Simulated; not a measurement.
# Cl7Mn2Rb3, r2SCAN: a self-consistent calculation at fixed positions

Program: an electronic-structure code (development build), plane waves with its own PAW datasets. The cell is strained, with displaced atoms. It was generated, and needn't be a real material.

## Input

Lengths are in Å, energies in eV and positions fractional. Keys for the starting density, mixing and convergence are left out.

```yaml
crystal:
  lattice:
    - [-0.039711, 5.034404, -0.004468]
    - [4.981857, -0.039711, -0.020893]
    - [2.525147, 2.50891, -13.248017]
  atoms:
    - { symbol: Cl, position: [0.996449, 0.013739, 0.004478] }
    - { symbol: Mn, position: [0.372156, 0.401433, 0.216434] }
    - { symbol: Mn, position: [0.650419, 0.597288, 0.78539] }
    - { symbol: Cl, position: [0.580729, 0.112163, 0.813545] }
    - { symbol: Cl, position: [0.116463, 0.606531, 0.809924] }
    - { symbol: Cl, position: [0.394568, 0.910159, 0.200318] }
    - { symbol: Cl, position: [0.913948, 0.418315, 0.190778] }
    - { symbol: Cl, position: [0.299168, 0.314692, 0.388066] }
    - { symbol: Cl, position: [0.717387, 0.705123, 0.606241] }
    - { symbol: Rb, position: [0.531449, 0.496961, 0.994632] }
    - { symbol: Rb, position: [0.149458, 0.189095, 0.644216] }
    - { symbol: Rb, position: [0.842453, 0.813737, 0.36879] }
kpoints:
  mp_grid: { grid: [4, 4, 2], shift: [0.0, 0.5, 0.0] }
magnetization:
  spin_polarized: false
scf:
  occupations: { method: fermi_dirac }
  lower_state_search: "off"
hamiltonian:
  pseudopotentials: { kind: paw }
  xc: r2scan
basis:
  ecutwfc: 500
```

## Result

- Free energy: -25239.2959 eV per cell, -2103.2747 eV per atom (its zero depends on the PAW datasets)
- Energy extrapolated to zero smearing: -25239.0826 eV per cell
- Valence electrons: 106
- k-points at the start of the run: 16
- Spin: not polarised

Electrons near each atom are the smooth valence density's integral over a sphere (radii in Å: Cl 1.28, Mn 1.40, Rb 1.40). The spheres may overlap, only waves up to 11 Å⁻¹ are summed, and the values aren't ionic charges.

| Atom | Electrons |
|---|---|
| Cl 1 | 6.17 |
| Mn 2 | 14.15 |
| Mn 3 | 14.11 |
| Cl 4 | 6.23 |
| Cl 5 | 6.22 |
| Cl 6 | 6.22 |
| Cl 7 | 6.21 |
| Cl 8 | 6.26 |
| Cl 9 | 6.24 |
| Rb 10 | 7.46 |
| Rb 11 | 7.46 |
| Rb 12 | 7.46 |

Long-wave Fourier components of the smooth valence density, as the integral over the cell of the density times exp(-iG·r), in electrons:

| h k l | d, Å | Re | Im |
|---|---|---|---|
| 0 0 1 | 13.235 | 9.83 | 0.10 |
| 0 0 2 | 6.617 | -29.3 | 1.56 |
| 1 0 1 | 4.947 | -23.9 | 1.62 |
| 1 0 0 | 4.944 | -12.5 | 1.34 |
| 0 1 1 | 4.903 | -17.1 | -1.46 |
| 0 1 0 | 4.888 | -20.4 | -0.41 |
| 0 0 3 | 4.412 | -6.68 | 0.67 |
| 1 0 2 | 4.376 | 5.22 | 0.66 |
| 1 0 -1 | 4.369 | 10.7 | -0.17 |
| 0 1 2 | 4.353 | 8.98 | -0.38 |
| 0 1 -1 | 4.322 | 5.78 | -1.25 |
| 1 0 3 | 3.651 | 22.9 | -2.33 |
| 1 0 -2 | 3.645 | 18.5 | 4.30 |
| 0 1 3 | 3.643 | 20.6 | -1.66 |

This state isn't known to be the ground state. Spin polarisation was switched off, and a magnetic state may lie much lower.
